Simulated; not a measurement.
# Ga5P2Cl2Ge, PBE: a self-consistent calculation at fixed positions

Program: an electronic-structure code (development build), plane waves with its own PAW datasets. The cell is a crystal's, with a point defect. It was generated, and needn't be a real material.

## Input

Lengths are in Å, energies in eV and positions fractional. Keys for the starting density, mixing and convergence are left out.

```yaml
crystal:
  lattice:
    - [-0.025696, 6.705032, 0.006669]
    - [4.135085, -3.362939, 4.382882]
    - [4.005179, 3.333365, -4.291232]
  atoms:
    - { symbol: Ga, position: [0.50705, 0.305677, 0.301652] }
    - { symbol: Ga, position: [0.501071, 0.692, 0.690285] }
    - { symbol: P, position: [0.337313, 0.343022, 0.662798] }
    - { symbol: P, position: [0.652415, 0.666642, 0.346292] }
    - { symbol: Cl, position: [0.004401, 0.733097, 0.727795] }
    - { symbol: Cl, position: [0.995535, 0.250271, 0.264829] }
    - { symbol: Ge, position: [0.46674, 0.220494, 0.774226] }
    - { symbol: Ga, position: [0.988645, 0.22919, 0.78318] }
    - { symbol: Ga, position: [0.539662, 0.777299, 0.216086] }
    - { symbol: Ga, position: [0.024103, 0.77688, 0.217567] }
kpoints:
  mp_grid: { grid: [4, 3, 3], shift: [0.0, 0.0, 0.5] }
magnetization:
  spin_polarized: false
scf:
  occupations: { method: fermi_dirac }
  lower_state_search: "off"
hamiltonian:
  pseudopotentials: { kind: paw }
  xc: pbe
basis:
  ecutwfc: 420
```

## Result

- Free energy: -26869.8329 eV per cell, -2686.9833 eV per atom (its zero depends on the PAW datasets)
- Energy extrapolated to zero smearing: -26869.7446 eV per cell
- Valence electrons: 103
- k-points at the start of the run: 19
- Spin: not polarised

Electrons near each atom are the smooth valence density's integral over a sphere (radii in Å: Ga 1.40, P 1.39, Cl 1.28, Ge 1.40). The spheres may overlap, only waves up to 11 Å⁻¹ are summed, and the values aren't ionic charges.

| Atom | Electrons |
|---|---|
| Ga 1 | 12.27 |
| Ga 2 | 12.49 |
| P 3 | 6.20 |
| P 4 | 6.06 |
| Cl 5 | 6.09 |
| Cl 6 | 6.09 |
| Ge 7 | 13.02 |
| Ga 8 | 12.27 |
| Ga 9 | 12.24 |
| Ga 10 | 12.07 |

Long-wave Fourier components of the smooth valence density, as its integral over the cell times exp(-iG·r), in electrons:

| h k l | d, Å | Re | Im |
|---|---|---|---|
| 0 1 0 | 6.007 | -5.03 | -0.83 |
| 0 0 1 | 5.869 | -4.33 | 0.85 |
| 1 0 0 | 5.311 | -15.6 | -0.18 |
| 1 -1 1 | 5.301 | -13.7 | 0.21 |
| 1 -1 0 | 5.194 | 15.5 | -0.61 |
| 1 0 1 | 5.156 | 17.2 | -0.89 |
| 0 1 -1 | 4.340 | -11.6 | 0.49 |
| 0 1 1 | 4.069 | 22.8 | -1.23 |
| 2 -1 1 | 3.352 | -6.32 | 0.88 |
| 1 -2 1 | 3.352 | 2.94 | 0.42 |
| 1 1 0 | 3.347 | 1.98 | 0.27 |
| 1 0 -1 | 3.309 | 1.31 | 0.36 |
| 1 -1 2 | 3.294 | 1.32 | 1.19 |
| 1 -2 0 | 3.260 | 5.20 | -0.68 |

This state isn't known to be the ground state.
